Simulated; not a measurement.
# Tm2Lu2Ir2Te6, PBE: a self-consistent calculation at fixed positions

Program: an electronic-structure code (development build), plane waves with its own PAW datasets. The cell is a known structure type with other elements put in, then strained and with its atoms displaced. It was generated, and needn't be a real material.

## Input

Lengths are in Å, energies in eV and positions fractional. Keys for the starting density, mixing and convergence are left out.

```yaml
crystal:
  lattice:
    - [4.113176, -0.033303, 0.073492]
    - [2.111997, -7.300996, -0.09098]
    - [-0.190288, -0.198771, -10.760431]
  atoms:
    - { symbol: Tm, position: [0.758807, 0.492638, 0.752667] }
    - { symbol: Tm, position: [0.243185, 0.509529, 0.250903] }
    - { symbol: Lu, position: [0.016268, 0.992438, 0.003298] }
    - { symbol: Lu, position: [0.981099, 0.002877, 0.501318] }
    - { symbol: Ir, position: [0.49271, 0.064031, 0.751289] }
    - { symbol: Ir, position: [0.53199, 0.940578, 0.252681] }
    - { symbol: Te, position: [0.073524, 0.829015, 0.754572] }
    - { symbol: Te, position: [0.922978, 0.159668, 0.254669] }
    - { symbol: Te, position: [0.350407, 0.28247, 0.932126] }
    - { symbol: Te, position: [0.630921, 0.721166, 0.437936] }
    - { symbol: Te, position: [0.6506, 0.722869, 0.057529] }
    - { symbol: Te, position: [0.353795, 0.274121, 0.557342] }
kpoints:
  mp_grid: { grid: [5, 3, 2], shift: [0.0, 0.5, 0.5] }
magnetization:
  spin_polarized: false
scf:
  occupations: { method: fermi_dirac }
  lower_state_search: "off"
hamiltonian:
  pseudopotentials: { kind: paw }
  xc: pbe
basis:
  ecutwfc: 420
```

## Result

- Free energy: -121047.7559 eV per cell, -10087.3130 eV per atom (its zero depends on the PAW datasets)
- Energy extrapolated to zero smearing: -121047.2985 eV per cell
- Valence electrons: 226
- k-points at the start of the run: 15
- Spin: not polarised

Electrons near each atom are the smooth valence density's integral over a sphere (radii in Å: Tm 1.40, Lu 1.40, Ir 1.40, Te 1.40). The spheres may overlap, only waves up to 11 Å⁻¹ are summed, and the values aren't ionic charges.

| Atom | Electrons |
|---|---|
| Tm 1 | 20.79 |
| Tm 2 | 20.77 |
| Lu 3 | 22.92 |
| Lu 4 | 22.94 |
| Ir 5 | 16.07 |
| Ir 6 | 16.08 |
| Te 7 | 14.31 |
| Te 8 | 14.33 |
| Te 9 | 14.28 |
| Te 10 | 14.30 |
| Te 11 | 14.27 |
| Te 12 | 14.28 |

Long-wave Fourier components of the smooth valence density, as its integral over the cell times exp(-iG·r), in electrons:

| h k l | d, Å | Re | Im |
|---|---|---|---|
| 0 0 1 | 10.750 | -0.15 | 0.20 |
| 0 1 0 | 7.280 | 36.9 | 1.08 |
| 0 1 1 | 6.132 | 9.24 | 1.21 |
| 0 1 -1 | 5.928 | -10.9 | 4.01 |
| 0 0 2 | 5.375 | -13.2 | 3.69 |
| 0 1 2 | 4.401 | 35.9 | -0.65 |
| 0 1 -2 | 4.251 | 34.6 | 2.39 |
| 1 1 0 | 3.974 | 4.22 | 3.39 |
| 1 0 0 | 3.939 | 8.48 | 1.80 |
| 1 1 -1 | 3.757 | -5.02 | -0.95 |
| 1 0 -1 | 3.753 | 10.3 | -3.16 |
| 1 1 1 | 3.697 | 3.95 | -3.33 |
| 1 0 1 | 3.647 | -7.59 | -3.19 |
| 0 2 0 | 3.640 | 37.6 | -0.54 |

This state isn't known to be the ground state.
